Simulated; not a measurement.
# Li2As2S4, PBE: a self-consistent calculation at fixed positions

Program: an electronic-structure code (development build), plane waves with its own PAW datasets. The cell is a known structure type with other elements put in, then strained and with its atoms displaced. It was generated, and needn't be a real material.

## Input

Lengths are in Å, energies in eV and positions fractional. Keys for the starting density, mixing and convergence are left out.

```yaml
crystal:
  lattice:
    - [5.418897, -0.086735, 0.004145]
    - [-0.23129, 5.072241, -0.105578]
    - [-0.070747, -0.346621, 5.341229]
  atoms:
    - { symbol: Li, position: [0.274132, 0.714655, 0.054047] }
    - { symbol: Li, position: [0.715776, 0.285655, 0.947375] }
    - { symbol: As, position: [0.19859, 0.251512, 0.454892] }
    - { symbol: As, position: [0.809271, 0.752774, 0.543937] }
    - { symbol: S, position: [0.240834, 0.739885, 0.504089] }
    - { symbol: S, position: [0.762424, 0.268707, 0.491467] }
    - { symbol: S, position: [0.256362, 0.261631, 0.028181] }
    - { symbol: S, position: [0.740002, 0.727202, 0.968877] }
kpoints:
  mp_grid: { grid: [4, 4, 4], shift: [0.5, 0.0, 0.5] }
magnetization:
  spin_polarized: false
scf:
  occupations: { method: fermi_dirac }
  lower_state_search: "off"
hamiltonian:
  pseudopotentials: { kind: paw }
  xc: pbe
basis:
  ecutwfc: 420
```

## Result

- Free energy: -13733.8153 eV per cell, -1716.7269 eV per atom (its zero depends on the PAW datasets)
- Energy extrapolated to zero smearing: -13733.8014 eV per cell
- Valence electrons: 60
- k-points at the start of the run: 32
- Spin: not polarised

Electrons near each atom are the smooth valence density's integral over a sphere (radii in Å: Li 1.40, As 1.40, S 1.32). The spheres may overlap, only waves up to 11 Å⁻¹ are summed, and the values aren't ionic charges.

| Atom | Electrons |
|---|---|
| Li 1 | 2.85 |
| Li 2 | 2.89 |
| As 3 | 13.93 |
| As 4 | 13.94 |
| S 5 | 5.35 |
| S 6 | 5.34 |
| S 7 | 5.33 |
| S 8 | 5.33 |

Long-wave Fourier components of the smooth valence density, as the integral over the cell of the density times exp(-iG·r), in electrons:

| h k l | d, Å | Re | Im |
|---|---|---|---|
| 1 0 0 | 5.409 | 8.02 | -0.25 |
| 0 0 1 | 5.333 | -19.9 | -0.16 |
| 0 1 0 | 5.050 | -2.74 | -0.01 |
| 0 1 -1 | 3.835 | 5.44 | -0.13 |
| 1 0 -1 | 3.830 | -0.69 | 0.10 |
| 1 -1 0 | 3.812 | 17.5 | -0.66 |
| 1 0 1 | 3.766 | -17.2 | 0.18 |
| 1 1 0 | 3.581 | -16.6 | 0.35 |
| 0 1 1 | 3.519 | -7.29 | -0.05 |
| 1 -1 1 | 3.182 | -7.99 | 0.14 |
| 1 1 -1 | 3.077 | 12.6 | -0.66 |
| 1 -1 -1 | 3.027 | -13.1 | -0.01 |
| 1 1 1 | 2.879 | 9.85 | -0.59 |
| 2 0 0 | 2.704 | -26.1 | 0.49 |

This state isn't known to be the ground state.
